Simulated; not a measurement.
# AuI, a composed functional: a self-consistent calculation at fixed positions

Program: an electronic-structure code (development build), plane waves with its own PAW datasets. The system is an isolated atom, molecule or cluster in a periodic box.

## Input

Lengths are in Å, energies in eV and positions fractional. Keys for the starting density, mixing and convergence are left out.

```yaml
crystal:
  lattice:
    - [8.732483, 0.0, 0.0]
    - [0.0, 13.176024, 0.0]
    - [0.0, 0.0, 12.777013]
  atoms:
    - { symbol: Au, position: [0.21062, 0.189589, 0.121302] }
    - { symbol: I, position: [0.206038, 0.963656, 0.265005] }
kpoints:
  mp_grid: { grid: [1, 1, 1], shift: [0.0, 0.0, 0.0] }
magnetization:
  spin_polarized: false
scf:
  occupations: { method: fermi_dirac }
  lower_state_search: "off"
hamiltonian:
  pseudopotentials: { kind: paw }
  xc: { exchange: { rpbe: 0.44, slater: 0.56 }, correlation: pbe }
basis:
  ecutwfc: 420
```

## Result

- Free energy: -20334.4634 eV per cell, -10167.2317 eV per atom (its zero depends on the PAW datasets)
- Energy extrapolated to zero smearing: -20334.4044 eV per cell
- Valence electrons: 36
- k-points at the start of the run: 1
- Spin: not polarised

Electrons near each atom are the smooth valence density's integral over a sphere (radii in Å: Au 1.40, I 1.40). The spheres may overlap, only waves up to 11 Å⁻¹ are summed, and the values aren't ionic charges.

| Atom | Electrons |
|---|---|
| Au 1 | 17.49 |
| I 2 | 14.91 |

Long-wave Fourier components of the smooth valence density, as its integral over the cell times exp(-iG·r), in electrons:

| h k l | d, Å | Re | Im |
|---|---|---|---|
| 0 1 0 | 13.176 | 23.0 | -13.3 |
| 0 0 1 | 12.777 | 11.7 | -29.1 |
| 0 1 1 | 9.172 | -4.51 | -32.4 |
| 0 1 -1 | 9.172 | 11.2 | 7.90 |
| 1 0 0 | 8.732 | 8.66 | -32.4 |
| 1 1 0 | 7.279 | -6.55 | -23.6 |
| 1 -1 0 | 7.279 | 17.9 | -17.7 |
| 1 0 1 | 7.210 | -23.6 | -17.8 |
| 1 0 -1 | 7.210 | 28.9 | -3.61 |
| 0 2 0 | 6.588 | 1.33 | -5.13 |
| 0 0 2 | 6.388 | -13.9 | -14.1 |
| 1 1 1 | 6.325 | -30.2 | -3.66 |
| 1 1 -1 | 6.325 | 9.37 | -8.17 |
| 1 -1 1 | 6.325 | -4.42 | -12.5 |

This state isn't known to be the ground state.
